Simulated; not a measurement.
# Sr4Bi2, r2SCAN: a self-consistent calculation at fixed positions

Program: an electronic-structure code (development build), plane waves with its own PAW datasets. The cell is strained, with displaced atoms. It was generated, and needn't be a real material.

## Input

Lengths are in Å, energies in eV and positions fractional. Keys for the starting density, mixing and convergence are left out.

```yaml
crystal:
  lattice:
    - [-0.010692, 4.949076, 0.014799]
    - [4.957586, -0.010692, 0.016185]
    - [2.444889, 2.443079, -8.81603]
  atoms:
    - { symbol: Sr, position: [0.492607, 0.052084, 0.996559] }
    - { symbol: Sr, position: [0.972607, 0.514288, 0.00625] }
    - { symbol: Sr, position: [0.314081, 0.304637, 0.346298] }
    - { symbol: Sr, position: [0.672673, 0.668511, 0.659194] }
    - { symbol: Bi, position: [0.12269, 0.155053, 0.738499] }
    - { symbol: Bi, position: [0.862882, 0.884627, 0.270633] }
kpoints:
  mp_grid: { grid: [4, 4, 2], shift: [0.5, 0.5, 0.0] }
magnetization:
  spin_polarized: false
scf:
  occupations: { method: gaussian, width: 0.1347 }
  lower_state_search: "off"
hamiltonian:
  pseudopotentials: { kind: paw }
  xc: r2scan
basis:
  ecutwfc: 500
```

## Result

- Free energy: -39047.8395 eV per cell, -6507.9733 eV per atom (its zero depends on the PAW datasets)
- Energy extrapolated to zero smearing: -39047.8240 eV per cell
- Valence electrons: 70
- k-points at the start of the run: 16
- Spin: not polarised

Electrons near each atom are the smooth valence density's integral over a sphere (radii in Å: Sr 1.40, Bi 1.40). The spheres may overlap, only waves up to 11 Å⁻¹ are summed, and the values aren't ionic charges.

| Atom | Electrons |
|---|---|
| Sr 1 | 8.10 |
| Sr 2 | 8.10 |
| Sr 3 | 7.99 |
| Sr 4 | 7.99 |
| Bi 5 | 13.05 |
| Bi 6 | 13.05 |

Long-wave Fourier components of the smooth valence density, as the integral over the cell of the density times exp(-iG·r), in electrons:

| h k l | d, Å | Re | Im |
|---|---|---|---|
| 0 0 1 | 8.831 | 5.22 | 0.09 |
| 0 1 0 | 4.781 | 8.95 | -3.96 |
| 1 0 0 | 4.773 | 9.64 | 1.32 |
| 0 1 1 | 4.765 | 7.85 | -4.04 |
| 1 0 1 | 4.758 | 7.85 | 0.50 |
| 0 0 2 | 4.416 | -13.5 | 1.19 |
| 0 1 -1 | 3.804 | -5.21 | 1.08 |
| 1 0 -1 | 3.800 | -4.56 | 0.56 |
| 0 1 2 | 3.780 | -4.30 | 2.84 |
| 1 0 2 | 3.777 | -4.80 | 0.28 |
| 1 -1 0 | 3.510 | 19.0 | -0.62 |
| 1 1 1 | 3.495 | 18.6 | 0.28 |
| 1 -1 1 | 3.262 | -17.5 | -3.00 |
| 1 -1 -1 | 3.261 | -16.1 | -3.29 |

This state isn't known to be the ground state.
